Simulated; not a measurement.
# F4P2N2, a composed functional: a self-consistent calculation at fixed positions

Program: an electronic-structure code (development build), plane waves with its own PAW datasets. The cell matches entry 4344111 of the Crystallography Open Database, at 1.018 times its volume per atom.

## Input

Lengths are in Å, energies in eV and positions fractional. Keys for the starting density, mixing and convergence are left out.

```yaml
crystal:
  lattice:
    - [4.37095447, 2.70606847, 0.0]
    - [4.37095447, -2.70606847, 0.0]
    - [0.0, 0.0, -4.88903077]
  atoms:
    - { symbol: F, position: [0.424, 0.826, 0.932] }
    - { symbol: F, position: [0.576, 0.174, 0.432] }
    - { symbol: F, position: [0.174, 0.576, 0.932] }
    - { symbol: F, position: [0.826, 0.424, 0.432] }
    - { symbol: P, position: [0.129, 0.871, 0.0] }
    - { symbol: P, position: [0.871, 0.129, 0.5] }
    - { symbol: "N", position: [0.915, 0.085, 0.797] }
    - { symbol: "N", position: [0.085, 0.915, 0.297] }
kpoints:
  mp_grid: { grid: [4, 4, 4], shift: [0.5, 0.5, 0.5] }
magnetization:
  spin_polarized: false
scf:
  occupations: { method: fermi_dirac }
  lower_state_search: "off"
hamiltonian:
  pseudopotentials: { kind: paw }
  xc: { exchange: { rpw86: 0.79, b88: 0.21 }, correlation: vwn5 }
basis:
  ecutwfc: 420
```

## Result

- Free energy: -5647.8722 eV per cell, -705.9840 eV per atom (its zero depends on the PAW datasets)
- Energy extrapolated to zero smearing: -5647.8722 eV per cell
- Valence electrons: 48
- k-points at the start of the run: 12
- Spin: not polarised

Electrons near each atom are the smooth valence density's integral over a sphere (radii in Å: F 0.96, P 1.39, N 1.02). The spheres may overlap, only waves up to 11 Å⁻¹ are summed, and the values aren't ionic charges.

| Atom | Electrons |
|---|---|
| F 1 | 6.94 |
| F 2 | 6.94 |
| F 3 | 6.94 |
| F 4 | 6.94 |
| P 5 | 10.98 |
| P 6 | 10.98 |
| N 7 | 5.70 |
| N 8 | 5.70 |

Long-wave Fourier components of the smooth valence density, as its integral over the cell times exp(-iG·r), in electrons:

| h k l | d, Å | Re | Im |
|---|---|---|---|
| 0 1 0 | 4.602 | 6.15 | 0.00 |
| 1 0 0 | 4.602 | 6.15 | 0.00 |
| 1 1 0 | 4.371 | 14.1 | 0.00 |
| 0 1 1 | 3.351 | -2.56 | 15.5 |
| 0 1 -1 | 3.351 | 2.56 | 15.5 |
| 1 0 1 | 3.351 | 2.56 | -15.5 |
| 1 0 -1 | 3.351 | -2.56 | -15.5 |
| 1 -1 0 | 2.706 | -13.7 | 0.00 |
| 1 2 0 | 2.566 | 11.2 | 0.00 |
| 2 1 0 | 2.566 | 11.2 | 0.00 |
| 0 0 2 | 2.445 | 9.26 | 17.8 |
| 1 -1 1 | 2.368 | -9.30 | 9.64 |
| 1 -1 -1 | 2.368 | 9.30 | 9.64 |
| 0 2 0 | 2.301 | 2.81 | 0.00 |

This state isn't known to be the ground state.
